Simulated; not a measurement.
# Ni2Ti2O6, HSE06: a self-consistent calculation at fixed positions

Program: an electronic-structure code (development build), plane waves with its own PAW datasets. The cell matches entry 9007389 of the Crystallography Open Database, at 1.029 times its volume per atom.

## Input

Lengths are in Å, energies in eV and positions fractional. Keys for the starting density, mixing and convergence are left out.

```yaml
crystal:
  lattice:
    - [2.540067, 4.399518, 0.0]
    - [-2.540067, 4.399518, 0.0]
    - [0.0, -2.933012, 4.641354]
  atoms:
    - { symbol: Ni, position: [0.3506, 0.3506, 0.0518] }
    - { symbol: Ni, position: [0.6494, 0.6494, 0.9482] }
    - { symbol: Ti, position: [0.1445, 0.1445, 0.4335] }
    - { symbol: Ti, position: [0.8555, 0.8555, 0.5665] }
    - { symbol: O, position: [0.5606, 0.9482, 0.7365] }
    - { symbol: O, position: [0.2277, 0.5606, 0.7365] }
    - { symbol: O, position: [0.9482, 0.2277, 0.7365] }
    - { symbol: O, position: [0.4394, 0.0518, 0.2635] }
    - { symbol: O, position: [0.7723, 0.4394, 0.2635] }
    - { symbol: O, position: [0.0518, 0.7723, 0.2635] }
kpoints:
  mp_grid: { grid: [3, 3, 2], shift: [0, 0, 0] }
magnetization:
  spin_polarized: false
scf:
  occupations: { method: fermi_dirac }
hamiltonian:
  pseudopotentials: { kind: paw }
  xc: hse06
basis:
  ecutwfc: 420
```

## Result

The hybrid ran on the mesh above. Its free energy and density were then corrected to a 4×4×4 mesh, by adding the change that a PBE run showed between the two meshes.

- Free energy: -20081.7661 eV per cell, -2008.1766 eV per atom (its zero depends on the PAW datasets)
- Valence electrons: 96
- k-points at the start of the run: 10
- Spin: not polarised

Electrons near each atom are the smooth valence density's integral over a sphere (radii in Å: Ni 1.38, Ti 1.40, O 0.95). The spheres may overlap, only waves up to 11 Å⁻¹ are summed, and the values aren't ionic charges.

| Atom | Electrons |
|---|---|
| Ni 1 | 17.48 |
| Ni 2 | 17.48 |
| Ti 3 | 11.93 |
| Ti 4 | 11.93 |
| O 5 | 5.77 |
| O 6 | 5.76 |
| O 7 | 5.77 |
| O 8 | 5.77 |
| O 9 | 5.76 |
| O 10 | 5.77 |

Long-wave Fourier components of the smooth valence density, as its integral over the cell times exp(-iG·r), in electrons:

| h k l | d, Å | Re | Im |
|---|---|---|---|
| 0 0 1 | 4.641 | 10.0 | 0.00 |
| 1 0 0 | 4.195 | -5.48 | 0.00 |
| 0 1 0 | 4.195 | -5.52 | 0.00 |
| 1 1 -1 | 4.195 | -5.61 | 0.00 |
| 1 0 -1 | 3.719 | -15.9 | 0.00 |
| 0 1 -1 | 3.719 | -16.0 | 0.00 |
| 1 1 0 | 3.719 | -15.9 | 0.00 |
| 1 0 1 | 2.730 | -30.2 | 0.00 |
| 1 1 -2 | 2.730 | -30.4 | 0.00 |
| 0 1 1 | 2.730 | -30.1 | 0.00 |
| 1 -1 0 | 2.540 | 25.6 | 0.00 |
| 1 2 -1 | 2.540 | 25.7 | 0.00 |
| 2 1 -1 | 2.540 | 25.5 | 0.00 |
| 0 1 -2 | 2.353 | -2.33 | 0.00 |

This state isn't known to be the ground state.
